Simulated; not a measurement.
# F12Bi2Ag, PBE: a self-consistent calculation at fixed positions

Program: an electronic-structure code (development build), plane waves with its own PAW datasets. The cell is a slab in vacuum. It was generated, and needn't be a real material.

## Input

Lengths are in Å, energies in eV and positions fractional. Keys for the starting density, mixing and convergence are left out.

```yaml
crystal:
  lattice:
    - [5.371772, 0.0, 0.0]
    - [2.694558, 11.310534, 0.0]
    - [0.0, 0.0, 19.45481332]
  atoms:
    - { symbol: F, position: [0.192228, 0.103098, 0.47812382] }
    - { symbol: F, position: [0.525126, 0.652449, 0.48941698] }
    - { symbol: F, position: [0.837437, 0.02221, 0.5816621] }
    - { symbol: F, position: [0.56573, 0.441267, 0.58901363] }
    - { symbol: F, position: [0.424369, 0.893235, 0.55955688] }
    - { symbol: F, position: [0.294337, 0.85547, 0.41098638] }
    - { symbol: F, position: [0.591855, 0.208237, 0.51270692] }
    - { symbol: F, position: [0.131415, 0.549364, 0.46102448] }
    - { symbol: Bi, position: [0.527141, 0.0393, 0.52472825] }
    - { symbol: Bi, position: [0.190856, 0.706036, 0.44373101] }
    - { symbol: F, position: [0.649288, 0.398206, 0.41569915] }
    - { symbol: F, position: [0.073949, 0.345796, 0.55672016] }
    - { symbol: F, position: [0.727067, 0.982707, 0.45101962] }
    - { symbol: F, position: [0.001555, 0.765703, 0.53270512] }
    - { symbol: Ag, position: [0.369805, 0.373517, 0.48536639] }
kpoints:
  mp_grid: { grid: [4, 2, 1], shift: [0.5, 0.0, 0.0] }
magnetization:
  spin_polarized: false
scf:
  occupations: { method: fermi_dirac }
hamiltonian:
  pseudopotentials: { kind: paw }
  xc: pbe
basis:
  ecutwfc: 420
```

## Result

- Free energy: -42070.1368 eV per cell, -2804.6758 eV per atom (its zero depends on the PAW datasets)
- Energy extrapolated to zero smearing: -42069.9708 eV per cell
- Valence electrons: 133
- k-points at the start of the run: 4
- Spin: not polarised

Electrons near each atom are the smooth valence density's integral over a sphere (radii in Å: F 0.96, Bi 1.40, Ag 1.40). The spheres may overlap, only waves up to 11 Å⁻¹ are summed, and the values aren't ionic charges.

| Atom | Electrons |
|---|---|
| F 1 | 6.63 |
| F 2 | 6.68 |
| F 3 | 6.64 |
| F 4 | 6.39 |
| F 5 | 6.61 |
| F 6 | 6.64 |
| F 7 | 6.67 |
| F 8 | 6.71 |
| Bi 9 | 13.38 |
| Bi 10 | 13.10 |
| F 11 | 6.53 |
| F 12 | 6.47 |
| F 13 | 6.78 |
| F 14 | 6.64 |
| Ag 15 | 17.76 |

Long-wave Fourier components of the smooth valence density, as the integral over the cell of the density times exp(-iG·r), in electrons:

| h k l | d, Å | Re | Im |
|---|---|---|---|
| 0 0 1 | 19.455 | -125 | -2.73 |
| 0 1 0 | 11.310 | 1.69 | -1.95 |
| 0 1 1 | 9.778 | 4.76 | 7.27 |
| 0 1 -1 | 9.778 | -8.09 | -2.14 |
| 0 0 2 | 9.727 | 102 | 4.95 |
| 0 1 2 | 7.375 | -9.51 | -13.2 |
| 0 1 -2 | 7.375 | 12.5 | 4.72 |
| 0 0 3 | 6.485 | -71.7 | -6.37 |
| 0 2 0 | 5.655 | 9.75 | 15.8 |
| 0 1 3 | 5.626 | 11.5 | 18.9 |
| 0 1 -3 | 5.626 | -13.6 | -5.83 |
| 0 2 1 | 5.431 | -9.19 | -7.99 |
| 0 2 -1 | 5.431 | -7.46 | -18.2 |
| 1 1 0 | 5.227 | 9.98 | 28.5 |

This state isn't known to be the ground state.
